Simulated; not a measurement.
# K3GaF6, RPBE: a self-consistent calculation at fixed positions

Program: an electronic-structure code (development build), plane waves with its own PAW datasets. The cell is strained, with displaced atoms. It was generated, and needn't be a real material.

## Input

Lengths are in Å, energies in eV and positions fractional. Keys for the starting density, mixing and convergence are left out.

```yaml
crystal:
  lattice:
    - [0.005391, 4.572395, 4.390587]
    - [4.39131, -0.04709, 4.443067]
    - [4.295841, 4.529406, 0.04838]
  atoms:
    - { symbol: K, position: [0.250118, 0.250573, 0.252124] }
    - { symbol: K, position: [0.745313, 0.764868, 0.748856] }
    - { symbol: K, position: [0.984217, 0.006499, 0.005038] }
    - { symbol: Ga, position: [0.501714, 0.49598, 0.510999] }
    - { symbol: F, position: [0.702548, 0.291475, 0.289106] }
    - { symbol: F, position: [0.293239, 0.695666, 0.295466] }
    - { symbol: F, position: [0.295595, 0.702902, 0.716748] }
    - { symbol: F, position: [0.710892, 0.294761, 0.705732] }
    - { symbol: F, position: [0.310475, 0.289146, 0.696717] }
    - { symbol: F, position: [0.702909, 0.701453, 0.298141] }
kpoints:
  mp_grid: { grid: [4, 4, 4], shift: [0.0, 0.0, 0.5] }
magnetization:
  spin_polarized: false
scf:
  occupations: { method: cold, width: 0.0712 }
  lower_state_search: "off"
hamiltonian:
  pseudopotentials: { kind: paw }
  xc: rpbe
basis:
  ecutwfc: 420
```

## Result

- Free energy: -13287.6276 eV per cell, -1328.7628 eV per atom (its zero depends on the PAW datasets)
- Energy extrapolated to zero smearing: -13287.6276 eV per cell
- Valence electrons: 82
- k-points at the start of the run: 32
- Spin: not polarised

Electrons near each atom are the smooth valence density's integral over a sphere (radii in Å: K 1.40, Ga 1.40, F 0.96). The spheres may overlap, only waves up to 11 Å⁻¹ are summed, and the values aren't ionic charges.

| Atom | Electrons |
|---|---|
| K 1 | 7.78 |
| K 2 | 7.78 |
| K 3 | 7.90 |
| Ga 4 | 14.31 |
| F 5 | 6.77 |
| F 6 | 6.73 |
| F 7 | 6.78 |
| F 8 | 6.76 |
| F 9 | 6.80 |
| F 10 | 6.78 |

Long-wave Fourier components of the smooth valence density, as its integral over the cell times exp(-iG·r), in electrons:

| h k l | d, Å | Re | Im |
|---|---|---|---|
| 0 1 0 | 5.194 | -14.5 | -0.88 |
| 1 1 1 | 5.123 | -13.7 | 0.68 |
| 1 0 0 | 5.110 | -15.7 | 1.01 |
| 0 0 1 | 5.045 | -14.7 | 0.49 |
| 1 0 1 | 4.574 | 18.6 | -0.85 |
| 1 1 0 | 4.392 | 19.1 | 1.63 |
| 0 1 1 | 4.339 | 18.3 | 0.68 |
| 1 -1 0 | 3.180 | 17.1 | 0.80 |
| 0 1 -1 | 3.169 | 17.5 | 0.29 |
| 2 1 1 | 3.167 | 17.1 | 0.30 |
| 1 2 1 | 3.123 | 16.5 | -1.29 |
| 1 1 2 | 3.117 | 15.9 | -1.31 |
| 1 0 -1 | 3.052 | 17.0 | 1.56 |
| 1 -1 1 | 2.756 | -2.77 | 1.26 |

This state isn't known to be the ground state.
